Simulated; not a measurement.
# Ba2B2O6Mg, r2SCAN: a self-consistent calculation at fixed positions

Program: an electronic-structure code (development build), plane waves with its own PAW datasets. The cell matches entry 1510685 of the Crystallography Open Database, at 1.002 times its volume per atom.

## Input

Lengths are in Å, energies in eV and positions fractional. Keys for the starting density, mixing and convergence are left out.

```yaml
crystal:
  lattice:
    - [2.67372536, 1.54367481, 5.51125706]
    - [-2.67372536, 1.54367481, 5.51125706]
    - [0.0, -3.08734962, 5.51125706]
  atoms:
    - { symbol: Ba, position: [0.22414, 0.22414, 0.22414] }
    - { symbol: Ba, position: [0.77586, 0.77586, 0.77586] }
    - { symbol: B, position: [0.4099, 0.4099, 0.4099] }
    - { symbol: B, position: [0.5901, 0.5901, 0.5901] }
    - { symbol: O, position: [0.2606, 0.7083, 0.2606] }
    - { symbol: O, position: [0.2606, 0.2606, 0.7083] }
    - { symbol: O, position: [0.7083, 0.2606, 0.2606] }
    - { symbol: O, position: [0.7394, 0.2917, 0.7394] }
    - { symbol: O, position: [0.2917, 0.7394, 0.7394] }
    - { symbol: O, position: [0.7394, 0.7394, 0.2917] }
    - { symbol: Mg, position: [0.0, 0.0, 0.0] }
kpoints:
  mp_grid: { grid: [4, 4, 4], shift: [0.5, 0.5, 0.5] }
magnetization:
  spin_polarized: false
scf:
  occupations: { method: methfessel_paxton, width: 0.0103 }
  lower_state_search: "off"
hamiltonian:
  pseudopotentials: { kind: paw }
  xc: r2scan
basis:
  ecutwfc: 500
```

## Result

- Free energy: -17597.4933 eV per cell, -1599.7721 eV per atom (its zero depends on the PAW datasets)
- Energy extrapolated to zero smearing: -17597.4933 eV per cell
- Valence electrons: 72
- k-points at the start of the run: 10
- Spin: not polarised

Electrons near each atom are the smooth valence density's integral over a sphere (radii in Å: Ba 1.40, B 1.15, O 0.95, Mg 1.40). The spheres may overlap, only waves up to 11 Å⁻¹ are summed, and the values aren't ionic charges.

| Atom | Electrons |
|---|---|
| Ba 1 | 7.41 |
| Ba 2 | 7.41 |
| B 3 | 5.32 |
| B 4 | 5.32 |
| O 5 | 5.91 |
| O 6 | 5.91 |
| O 7 | 5.91 |
| O 8 | 5.91 |
| O 9 | 5.91 |
| O 10 | 5.91 |
| Mg 11 | 9.40 |

Long-wave Fourier components of the smooth valence density, as the integral over the cell of the density times exp(-iG·r), in electrons:

| h k l | d, Å | Re | Im |
|---|---|---|---|
| 1 1 1 | 5.511 | 7.08 | 0.00 |
| 0 0 1 | 4.459 | 2.72 | 0.00 |
| 0 1 0 | 4.459 | 2.72 | 0.00 |
| 1 0 0 | 4.459 | 2.72 | 0.00 |
| 0 1 1 | 4.040 | 9.56 | 0.00 |
| 1 0 1 | 4.040 | 9.56 | 0.00 |
| 1 1 0 | 4.040 | 9.56 | 0.00 |
| 1 1 2 | 3.084 | 1.41 | 0.00 |
| 1 2 1 | 3.084 | 1.41 | 0.00 |
| 2 1 1 | 3.084 | 1.41 | 0.00 |
| 2 2 2 | 2.756 | -23.6 | 0.00 |
| 1 2 2 | 2.691 | 18.1 | 0.00 |
| 2 1 2 | 2.691 | 18.1 | 0.00 |
| 2 2 1 | 2.691 | 18.1 | 0.00 |

This state isn't known to be the ground state.
